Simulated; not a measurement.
# Ho2Ag2, PBE: a self-consistent calculation at fixed positions

Program: an electronic-structure code (development build), plane waves with its own PAW datasets. The cell is strained, with displaced atoms. It was generated, and needn't be a real material.

## Input

Lengths are in Å, energies in eV and positions fractional. Keys for the starting density, mixing and convergence are left out.

```yaml
crystal:
  lattice:
    - [3.774518, 0.041232, -3.72146]
    - [0.088036, 3.706553, 0.046804]
    - [3.467554, 0.13484, 3.414496]
  atoms:
    - { symbol: Ho, position: [0.971274, 0.460716, 0.553113], spin: 4.0 }
    - { symbol: Ho, position: [0.526419, 0.468322, 0.994488], spin: -4.0 }
    - { symbol: Ag, position: [0.991804, 0.007153, 0.050945] }
    - { symbol: Ag, position: [0.498071, 0.082541, 0.471809] }
kpoints:
  mp_grid: { grid: [4, 5, 4], shift: [0.0, 0.0, 0.0] }
magnetization:
  spin_polarized: true
scf:
  occupations: { method: tetrahedron }
hamiltonian:
  pseudopotentials: { kind: paw }
  xc: pbe
basis:
  ecutwfc: 420
```

## Result

- Free energy: -37820.3976 eV per cell, -9455.0994 eV per atom (its zero depends on the PAW datasets)
- Valence electrons: 80
- k-points at the start of the run: 42
- Spin: collinear
- Total spin moment of the cell: about 0.0 μB

Electrons near each atom are the smooth valence density's integral over a sphere (radii in Å: Ho 1.40, Ag 1.40). The spheres may overlap, only waves up to 11 Å⁻¹ are summed, and the values aren't ionic charges. The spin moments are the program's own, from other spheres that don't overlap.

| Atom | Electrons | Spin moment, μB |
|---|---|---|
| Ho 1 | 18.89 | 3.54 |
| Ho 2 | 18.92 | -3.52 |
| Ag 3 | 18.14 | 0.00 |
| Ag 4 | 18.17 | 0.00 |

Long-wave Fourier components of the smooth valence density, as its integral over the cell times exp(-iG·r), in electrons:

| h k l | d, Å | Re | Im |
|---|---|---|---|
| 1 0 0 | 5.300 | -0.06 | 6.78 |
| 0 0 1 | 4.861 | 0.38 | -1.67 |
| 0 1 0 | 3.702 | -2.96 | -14.6 |
| 1 0 1 | 3.608 | -2.20 | 3.20 |
| 1 0 -1 | 3.557 | -0.62 | -1.58 |
| 1 1 0 | 3.057 | 2.86 | 1.10 |
| 0 1 1 | 3.024 | 0.23 | -4.55 |
| 1 -1 0 | 3.014 | 0.83 | -9.12 |
| 0 1 -1 | 2.873 | 0.43 | 16.1 |
| 1 1 1 | 2.651 | 46.2 | -5.21 |
| 2 0 0 | 2.650 | 45.9 | 1.79 |
| 1 -1 -1 | 2.603 | 43.6 | 6.89 |
| 1 1 -1 | 2.529 | 39.2 | 4.76 |
| 1 -1 1 | 2.522 | 41.0 | -3.79 |

A later search on this cell and these settings reached a state 1.6 meV per atom lower, so the state above isn't the ground state. An open f shell has many self-consistent states, and a run often ends in a higher one.
